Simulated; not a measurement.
# Br2, PBE: a self-consistent calculation at fixed positions

Program: an electronic-structure code (development build), plane waves with its own PAW datasets. The cell is a known structure type with other elements put in, then strained and with its atoms displaced. It was generated, and needn't be a real material.

## Input

Lengths are in Å, energies in eV and positions fractional. Keys for the starting density, mixing and convergence are left out.

```yaml
crystal:
  lattice:
    - [1.96944, 3.433028, -0.08162]
    - [-1.928448, 3.409362, -0.025266]
    - [-0.088488, -0.096898, 6.242751]
  atoms:
    - { symbol: Br, position: [0.375259, 0.329569, 0.200527] }
    - { symbol: Br, position: [0.729177, 0.673945, 0.735934] }
kpoints:
  mp_grid: { grid: [5, 5, 3], shift: [0.0, 0.0, 0.0] }
magnetization:
  spin_polarized: false
scf:
  occupations: { method: tetrahedron }
  lower_state_search: "off"
hamiltonian:
  pseudopotentials: { kind: paw }
  xc: pbe
basis:
  ecutwfc: 420
```

## Result

- Free energy: -5564.5216 eV per cell, -2782.2608 eV per atom (its zero depends on the PAW datasets)
- Valence electrons: 14
- k-points at the start of the run: 38
- Spin: not polarised

Electrons near each atom are the smooth valence density's integral over a sphere (radii in Å: Br 1.40). The spheres may overlap, only waves up to 11 Å⁻¹ are summed, and the values aren't ionic charges.

| Atom | Electrons |
|---|---|
| Br 1 | 5.68 |
| Br 2 | 5.68 |

Long-wave Fourier components of the smooth valence density, as its integral over the cell times exp(-iG·r), in electrons:

| h k l | d, Å | Re | Im |
|---|---|---|---|
| 0 0 1 | 6.239 | 1.23 | 0.25 |
| 1 1 0 | 3.420 | -3.73 | 1.32 |
| 1 0 0 | 3.402 | -2.83 | 0.96 |
| 0 1 0 | 3.369 | -3.12 | 0.03 |
| 0 0 2 | 3.119 | -5.33 | -2.25 |
| 1 0 -1 | 3.039 | 4.07 | -2.37 |
| 1 1 -1 | 3.039 | -4.17 | 2.49 |
| 0 1 1 | 2.976 | -4.94 | -0.94 |
| 1 1 1 | 2.961 | 3.93 | -0.55 |
| 0 1 -1 | 2.953 | 4.30 | -0.92 |
| 1 0 1 | 2.938 | -4.95 | 0.64 |
| 1 0 -2 | 2.347 | 1.40 | -1.24 |
| 1 1 -2 | 2.341 | 0.84 | -0.76 |
| 0 1 2 | 2.300 | 0.68 | 0.28 |

This state isn't known to be the ground state.
